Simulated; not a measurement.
# CaSnB2O6, a composed functional: a self-consistent calculation at fixed positions

Program: an electronic-structure code (development build), plane waves with its own PAW datasets. The cell is strained, with displaced atoms. It was generated, and needn't be a real material.

## Input

Lengths are in Å, energies in eV and positions fractional. Keys for the starting density, mixing and convergence are left out.

```yaml
crystal:
  lattice:
    - [2.343743, 4.079548, 0.012796]
    - [-2.361107, 4.089573, 0.080601]
    - [-2.430131, 1.426025, 5.138845]
  atoms:
    - { symbol: Ca, position: [0.987724, 0.996883, 0.013698] }
    - { symbol: Sn, position: [0.523987, 0.968983, 0.528334] }
    - { symbol: B, position: [0.232037, 0.530295, 0.71716] }
    - { symbol: B, position: [0.74907, 0.502599, 0.274994] }
    - { symbol: O, position: [0.528381, 0.216222, 0.724862] }
    - { symbol: O, position: [0.272851, 0.776592, 0.720208] }
    - { symbol: O, position: [0.941295, 0.536939, 0.744627] }
    - { symbol: O, position: [0.499272, 0.773513, 0.287715] }
    - { symbol: O, position: [0.72966, 0.238067, 0.260068] }
    - { symbol: O, position: [0.063743, 0.462361, 0.262828] }
kpoints:
  mp_grid: { grid: [3, 3, 2], shift: [0, 0, 0] }
magnetization:
  spin_polarized: false
scf:
  occupations: { method: fermi_dirac }
hamiltonian:
  pseudopotentials: { kind: paw }
  xc: { exchange: pbesol, correlation: pbesol, exx: { coeff: 0.139 } }
basis:
  ecutwfc: 420
```

## Result

The hybrid ran on the mesh above. Its free energy and density were then corrected to a 5×5×4 mesh, by adding the change that a PBEsol run showed between the two meshes.

- Free energy: -11447.0769 eV per cell, -1144.7077 eV per atom (its zero depends on the PAW datasets)
- Valence electrons: 66
- k-points at the start of the run: 10
- Spin: not polarised

Electrons near each atom are the smooth valence density's integral over a sphere (radii in Å: Ca 1.40, Sn 1.40, B 1.15, O 0.95). The spheres may overlap, only waves up to 11 Å⁻¹ are summed, and the values aren't ionic charges.

| Atom | Electrons |
|---|---|
| Ca 1 | 8.83 |
| Sn 2 | 13.28 |
| B 3 | 5.70 |
| B 4 | 6.00 |
| O 5 | 5.94 |
| O 6 | 6.08 |
| O 7 | 6.05 |
| O 8 | 6.05 |
| O 9 | 5.97 |
| O 10 | 5.93 |

Long-wave Fourier components of the smooth valence density, as the integral over the cell of the density times exp(-iG·r), in electrons:

| h k l | d, Å | Re | Im |
|---|---|---|---|
| 0 0 1 | 5.087 | -7.97 | 1.15 |
| 0 1 1 | 3.980 | -5.10 | -0.80 |
| 1 1 0 | 3.922 | -3.85 | -0.11 |
| 1 0 0 | 3.919 | -4.60 | 2.76 |
| 1 1 1 | 3.635 | 6.50 | -0.23 |
| 1 0 -1 | 3.611 | 9.10 | 1.77 |
| 0 1 0 | 3.546 | 5.74 | 2.12 |
| 0 1 2 | 2.840 | 20.0 | -2.27 |
| 1 0 1 | 2.764 | 20.2 | -1.82 |
| 1 1 -1 | 2.756 | 19.0 | 2.72 |
| 0 0 2 | 2.543 | -13.6 | -3.36 |
| 1 1 2 | 2.472 | 2.12 | 0.27 |
| 1 0 -2 | 2.458 | 0.76 | -0.89 |
| 0 1 -1 | 2.402 | 0.78 | -3.31 |

This state isn't known to be the ground state.
